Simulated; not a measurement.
# CoCr, PBE: a self-consistent calculation at fixed positions

Program: an electronic-structure code (development build), plane waves with its own PAW datasets. The cell is a known structure type with other elements put in, at an estimated volume. It was generated, and needn't be a real material.

## Input

Lengths are in Å, energies in eV and positions fractional. Keys for the starting density, mixing and convergence are left out.

```yaml
crystal:
  lattice:
    - [2.52152927, 0.0, 0.0]
    - [0.0, 2.52152927, 0.0]
    - [0.0, 0.0, 3.56598089]
  atoms:
    - { symbol: Co, position: [0.0, 0.0, 0.0], spin: 1.66, spin_axis: [0.0, 0.0, 1.0] }
    - { symbol: Cr, position: [0.5, 0.5, 0.5], spin: 1.66, spin_axis: [0.86603, 0.0, -0.5] }
kpoints:
  mp_grid: { grid: [7, 7, 5], shift: [0.0, 0.0, 0.0] }
magnetization:
  noncollinear: true
  spin_orbit: false
scf:
  occupations: { method: fermi_dirac, width: 0.0266 }
hamiltonian:
  pseudopotentials: { kind: paw }
  xc: pbe
basis:
  ecutwfc: 420
```

## Result

The moments were held by a constraint that the input above leaves out: spin_locking {"lock_directions": true}.

- Free energy: -8503.8078 eV per cell, -4251.9039 eV per atom (its zero depends on the PAW datasets)
- Energy extrapolated to zero smearing: -8503.8064 eV per cell
- Valence electrons: 31
- k-points at the start of the run: 30
- Spin: spinor wavefunctions, with every site's spin moment under 0.01 μB

Electrons near each atom are the smooth valence density's integral over a sphere (radii in Å: Co 1.39, Cr 1.40). The spheres may overlap, only waves up to 11 Å⁻¹ are summed, and the values aren't ionic charges.

| Atom | Electrons |
|---|---|
| Co 1 | 17.15 |
| Cr 2 | 13.85 |

Long-wave Fourier components of the smooth valence density, as the integral over the cell of the density times exp(-iG·r), in electrons:

| h k l | d, Å | Re | Im |
|---|---|---|---|
| 0 0 1 | 3.566 | 3.23 | 0.00 |
| 0 1 0 | 2.522 | 3.18 | 0.00 |
| 1 0 0 | 2.522 | 3.18 | 0.00 |
| 0 1 1 | 2.059 | 16.5 | 0.00 |
| 0 1 -1 | 2.059 | 16.5 | 0.00 |
| 1 0 1 | 2.059 | 16.5 | 0.00 |
| 1 0 -1 | 2.059 | 16.5 | 0.00 |
| 1 1 0 | 1.783 | 14.2 | 0.00 |
| 1 -1 0 | 1.783 | 14.2 | 0.00 |
| 0 0 2 | 1.783 | 14.3 | 0.00 |
| 1 1 1 | 1.595 | 2.71 | 0.00 |
| 1 1 -1 | 1.595 | 2.71 | 0.00 |
| 1 -1 1 | 1.595 | 2.71 | 0.00 |
| 1 -1 -1 | 1.595 | 2.71 | 0.00 |
